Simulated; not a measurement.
# Mg3Sb2, RPBE: a self-consistent calculation at fixed positions

Program: an electronic-structure code (development build), plane waves with its own PAW datasets. The cell is strained, with displaced atoms. It was generated, and needn't be a real material.

## Input

Lengths are in Å, energies in eV and positions fractional. Keys for the starting density, mixing and convergence are left out.

```yaml
crystal:
  lattice:
    - [4.544733, 0.119191, 0.055352]
    - [-2.169144, 3.971504, -0.006616]
    - [0.087509, 0.038445, 7.340582]
  atoms:
    - { symbol: Mg, position: [0.411082, 0.739159, 0.637015] }
    - { symbol: Mg, position: [0.734565, 0.365859, 0.365417] }
    - { symbol: Sb, position: [0.333764, 0.670316, 0.214563] }
    - { symbol: Sb, position: [0.660897, 0.370737, 0.777157] }
    - { symbol: Mg, position: [0.995814, 0.895518, 0.019936] }
kpoints:
  mp_grid: { grid: [5, 5, 3], shift: [0.0, 0.0, 0.0] }
magnetization:
  spin_polarized: false
scf:
  occupations: { method: fermi_dirac }
  lower_state_search: "off"
hamiltonian:
  pseudopotentials: { kind: paw }
  xc: rpbe
basis:
  ecutwfc: 420
```

## Result

- Free energy: -18767.3705 eV per cell, -3753.4741 eV per atom (its zero depends on the PAW datasets)
- Energy extrapolated to zero smearing: -18767.3636 eV per cell
- Valence electrons: 60
- k-points at the start of the run: 38
- Spin: not polarised

Electrons near each atom are the smooth valence density's integral over a sphere (radii in Å: Mg 1.40, Sb 1.40). The spheres may overlap, only waves up to 11 Å⁻¹ are summed, and the values aren't ionic charges.

| Atom | Electrons |
|---|---|
| Mg 1 | 8.92 |
| Mg 2 | 8.88 |
| Sb 3 | 13.29 |
| Sb 4 | 13.27 |
| Mg 5 | 8.82 |

Long-wave Fourier components of the smooth valence density, as its integral over the cell times exp(-iG·r), in electrons:

| h k l | d, Å | Re | Im |
|---|---|---|---|
| 0 0 1 | 7.339 | 2.31 | -0.88 |
| 1 0 0 | 4.045 | -11.0 | 3.67 |
| 0 1 0 | 4.027 | -12.5 | 8.50 |
| 1 -1 0 | 3.870 | -11.0 | -4.69 |
| 0 0 2 | 3.669 | -13.9 | -2.89 |
| 1 0 1 | 3.582 | 1.64 | -8.31 |
| 0 1 1 | 3.545 | 13.9 | 4.64 |
| 0 1 -1 | 3.516 | 0.75 | 3.67 |
| 1 0 -1 | 3.504 | 18.3 | 2.96 |
| 1 -1 1 | 3.445 | 18.1 | -1.81 |
| 1 -1 -1 | 3.401 | 1.99 | -7.75 |
| 1 0 2 | 2.753 | -0.25 | 3.47 |
| 0 1 2 | 2.725 | 32.3 | -2.82 |
| 0 1 -2 | 2.700 | -3.18 | 8.24 |

This state isn't known to be the ground state.
